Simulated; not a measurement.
# CrBe15O16, PBE +U: a self-consistent calculation at fixed positions

Program: an electronic-structure code (development build), plane waves with its own PAW datasets. The cell is a crystal's, with a point defect. It was generated, and needn't be a real material.

## Input

Lengths are in Å, energies in eV and positions fractional. Keys for the starting density, mixing and convergence are left out.

```yaml
crystal:
  lattice:
    - [5.38638135, 0.0, 0.0]
    - [-2.69319067, 4.66474308, 0.0]
    - [0.0, 0.0, 8.69900587]
  atoms:
    - { symbol: Cr, position: [0.166666667, 0.833333333, 0.0], spin: 2.0 }
    - { symbol: Be, position: [0.166666667, 0.833333333, 0.5] }
    - { symbol: Be, position: [0.166666667, 0.333333333, 0.0] }
    - { symbol: Be, position: [0.166666667, 0.333333333, 0.5] }
    - { symbol: Be, position: [0.666666667, 0.833333333, 0.0] }
    - { symbol: Be, position: [0.666666667, 0.833333333, 0.5] }
    - { symbol: Be, position: [0.666666667, 0.333333333, 0.0] }
    - { symbol: Be, position: [0.666666667, 0.333333333, 0.5] }
    - { symbol: Be, position: [0.333333333, 0.666666667, 0.25] }
    - { symbol: Be, position: [0.333333333, 0.666666667, 0.75] }
    - { symbol: Be, position: [0.333333333, 0.166666667, 0.25] }
    - { symbol: Be, position: [0.333333333, 0.166666667, 0.75] }
    - { symbol: Be, position: [0.833333333, 0.666666667, 0.25] }
    - { symbol: Be, position: [0.833333333, 0.666666667, 0.75] }
    - { symbol: Be, position: [0.833333333, 0.166666667, 0.25] }
    - { symbol: Be, position: [0.833333333, 0.166666667, 0.75] }
    - { symbol: O, position: [0.166666667, 0.833333333, 0.1895] }
    - { symbol: O, position: [0.166666667, 0.833333333, 0.6895] }
    - { symbol: O, position: [0.166666667, 0.333333333, 0.1895] }
    - { symbol: O, position: [0.166666667, 0.333333333, 0.6895] }
    - { symbol: O, position: [0.666666667, 0.833333333, 0.1895] }
    - { symbol: O, position: [0.666666667, 0.833333333, 0.6895] }
    - { symbol: O, position: [0.666666667, 0.333333333, 0.1895] }
    - { symbol: O, position: [0.666666667, 0.333333333, 0.6895] }
    - { symbol: O, position: [0.333333333, 0.666666667, 0.4395] }
    - { symbol: O, position: [0.333333333, 0.666666667, 0.9395] }
    - { symbol: O, position: [0.333333333, 0.166666667, 0.4395] }
    - { symbol: O, position: [0.333333333, 0.166666667, 0.9395] }
    - { symbol: O, position: [0.833333333, 0.666666667, 0.4395] }
    - { symbol: O, position: [0.833333333, 0.666666667, 0.9395] }
    - { symbol: O, position: [0.833333333, 0.166666667, 0.4395] }
    - { symbol: O, position: [0.833333333, 0.166666667, 0.9395] }
kpoints:
  mp_grid: { grid: [4, 4, 2], shift: [0.0, 0.0, 0.5] }
magnetization:
  spin_polarized: true
scf:
  occupations: { method: fermi_dirac, width: 0.0223 }
hamiltonian:
  pseudopotentials: { kind: paw }
  xc: pbe
  hubbard:
    projectors: all-electron-ortho-atomic
    sites: [{ species: Cr, l: d, u_eff: 4.05 }]
basis:
  ecutwfc: 420
total_charge: 2
```

## Result

- Free energy: -13904.1539 eV per cell, -434.5048 eV per atom (its zero depends on the PAW datasets)
- Energy extrapolated to zero smearing: -13904.1539 eV per cell
- Valence electrons: 138
- k-points at the start of the run: 5
- Spin: collinear
- Total spin moment of the cell: about 2.0 μB

Electrons near each atom are the smooth valence density's integral over a sphere (radii in Å: Cr 1.40, Be 1.31, O 0.95). The spheres may overlap, only waves up to 11 Å⁻¹ are summed, and the values aren't ionic charges. The spin moments are the program's own, from other spheres that don't overlap.

| Atom | Electrons | Spin moment, μB |
|---|---|---|
| Cr 1 | 17.04 | 1.40 |
| Be 2 | 4.43 | 0.00 |
| Be 3 | 4.45 | 0.01 |
| Be 4 | 4.43 | 0.00 |
| Be 5 | 4.45 | 0.01 |
| Be 6 | 4.43 | 0.00 |
| Be 7 | 4.45 | 0.01 |
| Be 8 | 4.43 | 0.00 |
| Be 9 | 4.44 | 0.00 |
| Be 10 | 4.46 | 0.00 |
| Be 11 | 4.44 | 0.00 |
| Be 12 | 4.46 | 0.00 |
| Be 13 | 4.44 | 0.00 |
| Be 14 | 4.46 | 0.00 |
| Be 15 | 4.44 | 0.00 |
| Be 16 | 4.47 | 0.00 |
| O 17 | 6.02 | 0.02 |
| O 18 | 5.91 | 0.00 |
| O 19 | 5.92 | 0.00 |
| O 20 | 5.91 | 0.00 |
| O 21 | 5.92 | 0.00 |
| O 22 | 5.91 | 0.00 |
| O 23 | 5.92 | 0.00 |
| O 24 | 5.91 | 0.00 |
| O 25 | 5.92 | 0.00 |
| O 26 | 6.03 | 0.01 |
| O 27 | 5.92 | 0.00 |
| O 28 | 6.03 | 0.01 |
| O 29 | 5.92 | 0.00 |
| O 30 | 6.03 | 0.01 |
| O 31 | 5.92 | 0.00 |
| O 32 | 5.92 | 0.00 |

Eigenvalues of the Hubbard occupation matrices (spin up; spin down):

- Cr 1 3d: 0.36 0.36 0.39 0.98 0.98; 0.17 0.17 0.31 0.31 0.33

Long-wave Fourier components of the smooth valence density, as its integral over the cell times exp(-iG·r), in electrons:

| h k l | d, Å | Re | Im |
|---|---|---|---|
| 0 0 1 | 8.699 | 11.0 | -0.01 |
| 0 1 0 | 4.665 | 5.12 | 8.66 |
| 1 0 0 | 4.665 | 5.12 | -8.66 |
| 1 -1 0 | 4.665 | -5.12 | -8.66 |
| 0 0 2 | 4.349 | 9.88 | -0.12 |
| 0 1 1 | 4.111 | 4.92 | 8.53 |
| 0 1 -1 | 4.111 | 5.03 | 8.38 |
| 1 0 1 | 4.111 | 5.03 | -8.38 |
| 1 0 -1 | 4.111 | 4.92 | -8.53 |
| 1 -1 1 | 4.111 | -4.92 | -8.53 |
| 1 -1 -1 | 4.111 | -5.03 | -8.38 |
| 0 1 2 | 3.181 | 4.54 | 7.87 |
| 0 1 -2 | 3.181 | 4.59 | 7.66 |
| 1 0 2 | 3.181 | 4.59 | -7.66 |

This state isn't known to be the ground state.
